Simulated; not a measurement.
# Cu2Dy2, PBE: a self-consistent calculation at fixed positions

Program: an electronic-structure code (development build), plane waves with its own PAW datasets. The cell is strained, with displaced atoms. It was generated, and needn't be a real material.

## Input

Lengths are in Å, energies in eV and positions fractional. Keys for the starting density, mixing and convergence are left out.

```yaml
crystal:
  lattice:
    - [7.007942, -0.001343, -0.006544]
    - [-0.000671, 3.497453, -0.002976]
    - [-0.003272, -0.002976, 3.484734]
  atoms:
    - { symbol: Cu, position: [0.001293, 0.982379, 0.985881] }
    - { symbol: Cu, position: [0.49065, 0.018998, 0.005219] }
    - { symbol: Dy, position: [0.256149, 0.478939, 0.491564] }
    - { symbol: Dy, position: [0.763514, 0.497889, 0.487727] }
kpoints:
  mp_grid: { grid: [3, 5, 5], shift: [0.0, 0.5, 0.0] }
magnetization:
  spin_polarized: false
scf:
  occupations: { method: fermi_dirac }
  lower_state_search: "off"
hamiltonian:
  pseudopotentials: { kind: paw }
  xc: pbe
basis:
  ecutwfc: 420
```

## Result

- Free energy: -34454.8514 eV per cell, -8613.7129 eV per atom (its zero depends on the PAW datasets)
- Energy extrapolated to zero smearing: -34454.0916 eV per cell
- Valence electrons: 78
- k-points at the start of the run: 38
- Spin: not polarised

Electrons near each atom are the smooth valence density's integral over a sphere (radii in Å: Cu 1.40, Dy 1.40). The spheres may overlap, only waves up to 11 Å⁻¹ are summed, and the values aren't ionic charges.

| Atom | Electrons |
|---|---|
| Cu 1 | 18.41 |
| Cu 2 | 18.39 |
| Dy 3 | 17.88 |
| Dy 4 | 17.87 |

Long-wave Fourier components of the smooth valence density, as its integral over the cell times exp(-iG·r), in electrons:

| h k l | d, Å | Re | Im |
|---|---|---|---|
| 1 0 0 | 7.008 | 0.87 | -1.26 |
| 2 0 0 | 3.504 | 3.26 | 5.04 |
| 0 1 0 | 3.497 | 3.06 | -2.17 |
| 0 0 1 | 3.485 | 3.14 | -0.95 |
| 1 -1 0 | 3.130 | 1.07 | -4.53 |
| 1 1 0 | 3.129 | -2.20 | 2.41 |
| 1 0 -1 | 3.123 | -0.92 | -2.68 |
| 1 0 1 | 3.118 | -0.34 | 0.81 |
| 2 -1 0 | 2.476 | 47.2 | -2.81 |
| 2 1 0 | 2.475 | 47.8 | 0.12 |
| 2 0 -1 | 2.473 | 47.3 | -3.47 |
| 0 1 -1 | 2.471 | 47.9 | -0.68 |
| 2 0 1 | 2.469 | 47.8 | 0.80 |
| 0 1 1 | 2.466 | 47.3 | 3.58 |

This state isn't known to be the ground state.
